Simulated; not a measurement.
# As3SbSe4, BLYP with spin-orbit coupling: a self-consistent calculation at fixed positions

Program: an electronic-structure code (development build), plane waves with its own PAW datasets. The cell is a known structure type with other elements put in, at an estimated volume. It was generated, and needn't be a real material.

## Input

Lengths are in Å, energies in eV and positions fractional. Keys for the starting density, mixing and convergence are left out.

```yaml
crystal:
  lattice:
    - [0.0, 5.992375, 0.0]
    - [5.992375, 0.0, 0.0]
    - [2.996187, 2.996187, -5.970251]
  atoms:
    - { symbol: As, position: [0.5, 0.5, 0.0] }
    - { symbol: Sb, position: [0.0, 0.0, 0.0] }
    - { symbol: Se, position: [0.61081, 0.61081, 0.26258] }
    - { symbol: Se, position: [0.38919, 0.87339, 0.73742] }
    - { symbol: Se, position: [0.12661, 0.12661, 0.26258] }
    - { symbol: Se, position: [0.87339, 0.38919, 0.73742] }
    - { symbol: As, position: [0.75, 0.25, 0.5] }
    - { symbol: As, position: [0.25, 0.75, 0.5] }
kpoints:
  mp_grid: { grid: [4, 4, 3], shift: [0.0, 0.0, 0.0] }
magnetization:
  noncollinear: true
  spin_orbit: true
scf:
  occupations: { method: fermi_dirac }
hamiltonian:
  pseudopotentials: { kind: paw_fr }
  xc: blyp
basis:
  ecutwfc: 420
```

## Result

- Free energy: -43021.7610 eV per cell, -5377.7201 eV per atom (its zero depends on the PAW datasets)
- Energy extrapolated to zero smearing: -43021.6895 eV per cell
- Valence electrons: 124
- k-points at the start of the run: 17
- Spin: spinor wavefunctions, with every site's spin moment under 0.01 μB

Electrons near each atom are the smooth valence density's integral over a sphere (radii in Å: As 1.40, Sb 1.40, Se 1.40). The spheres may overlap, only waves up to 11 Å⁻¹ are summed, and the values aren't ionic charges.

| Atom | Electrons |
|---|---|
| As 1 | 13.94 |
| Sb 2 | 13.10 |
| Se 3 | 15.07 |
| Se 4 | 15.07 |
| Se 5 | 15.07 |
| Se 6 | 15.07 |
| As 7 | 13.99 |
| As 8 | 13.99 |

Long-wave Fourier components of the smooth valence density, as its integral over the cell times exp(-iG·r), in electrons:

| h k l | d, Å | Re | Im |
|---|---|---|---|
| 0 0 1 | 5.970 | -5.05 | 0.00 |
| 0 1 0 | 5.356 | -2.52 | 0.00 |
| 1 0 0 | 5.356 | -2.52 | 0.00 |
| 0 1 1 | 5.356 | -2.52 | 0.00 |
| 1 0 1 | 5.356 | -2.52 | 0.00 |
| 1 1 1 | 4.237 | -0.73 | 0.00 |
| 1 -1 0 | 4.237 | -0.74 | 0.00 |
| 1 -1 1 | 3.455 | 42.4 | -46.9 |
| 1 -1 -1 | 3.455 | 42.4 | 46.9 |
| 1 1 0 | 3.455 | 42.4 | -46.9 |
| 1 1 2 | 3.455 | 42.4 | 46.9 |
| 0 1 2 | 3.316 | 0.72 | 0.00 |
| 0 1 -1 | 3.316 | 0.72 | 0.00 |
| 1 0 2 | 3.316 | 0.72 | 0.00 |

This state isn't known to be the ground state.
